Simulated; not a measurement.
# NaRhO2, PBE: a self-consistent calculation at fixed positions

Program: an electronic-structure code (development build), plane waves with its own PAW datasets. The cell is a known structure type with other elements put in, at an estimated volume. It was generated, and needn't be a real material.

## Input

Lengths are in Å, energies in eV and positions fractional. Keys for the starting density, mixing and convergence are left out.

```yaml
crystal:
  lattice:
    - [1.428854, 2.474847, 0.0]
    - [-1.428854, 2.474847, 0.0]
    - [0.0, -1.649898, 5.274334]
  atoms:
    - { symbol: Na, position: [0.0, 0.0, 0.0] }
    - { symbol: Rh, position: [0.5, 0.5, 0.5] }
    - { symbol: O, position: [0.228, 0.228, 0.684] }
    - { symbol: O, position: [0.772, 0.772, 0.316] }
kpoints:
  mp_grid: { grid: [7, 7, 4], shift: [0.5, 0.5, 0.0] }
magnetization:
  spin_polarized: false
scf:
  occupations: { method: methfessel_paxton, width: 0.0928 }
  lower_state_search: "off"
hamiltonian:
  pseudopotentials: { kind: paw }
  xc: pbe
basis:
  ecutwfc: 420
```

## Result

- Free energy: -9021.9813 eV per cell, -2255.4953 eV per atom (its zero depends on the PAW datasets)
- Energy extrapolated to zero smearing: -9021.9813 eV per cell
- Valence electrons: 38
- k-points at the start of the run: 60
- Spin: not polarised

Electrons near each atom are the smooth valence density's integral over a sphere (radii in Å: Na 1.40, Rh 1.40, O 0.95). The spheres may overlap, only waves up to 11 Å⁻¹ are summed, and the values aren't ionic charges.

| Atom | Electrons |
|---|---|
| Na 1 | 8.60 |
| Rh 2 | 17.87 |
| O 3 | 5.92 |
| O 4 | 5.92 |

Long-wave Fourier components of the smooth valence density, as its integral over the cell times exp(-iG·r), in electrons:

| h k l | d, Å | Re | Im |
|---|---|---|---|
| 0 0 1 | 5.274 | -10.9 | 0.00 |
| 0 0 2 | 2.637 | 10.1 | 0.00 |
| 0 1 0 | 2.445 | -1.71 | 0.00 |
| 1 0 0 | 2.445 | -1.71 | 0.00 |
| 1 1 -1 | 2.445 | -1.71 | 0.00 |
| 1 1 0 | 2.362 | 7.25 | 0.00 |
| 0 1 -1 | 2.362 | 7.25 | 0.00 |
| 1 0 -1 | 2.362 | 7.25 | 0.00 |
| 0 1 1 | 2.098 | 18.3 | 0.00 |
| 1 0 1 | 2.098 | 18.3 | 0.00 |
| 1 1 -2 | 2.098 | 18.3 | 0.00 |
| 1 1 1 | 1.950 | 2.41 | 0.00 |
| 0 1 -2 | 1.950 | 2.41 | 0.00 |
| 1 0 -2 | 1.950 | 2.41 | 0.00 |

This state isn't known to be the ground state.
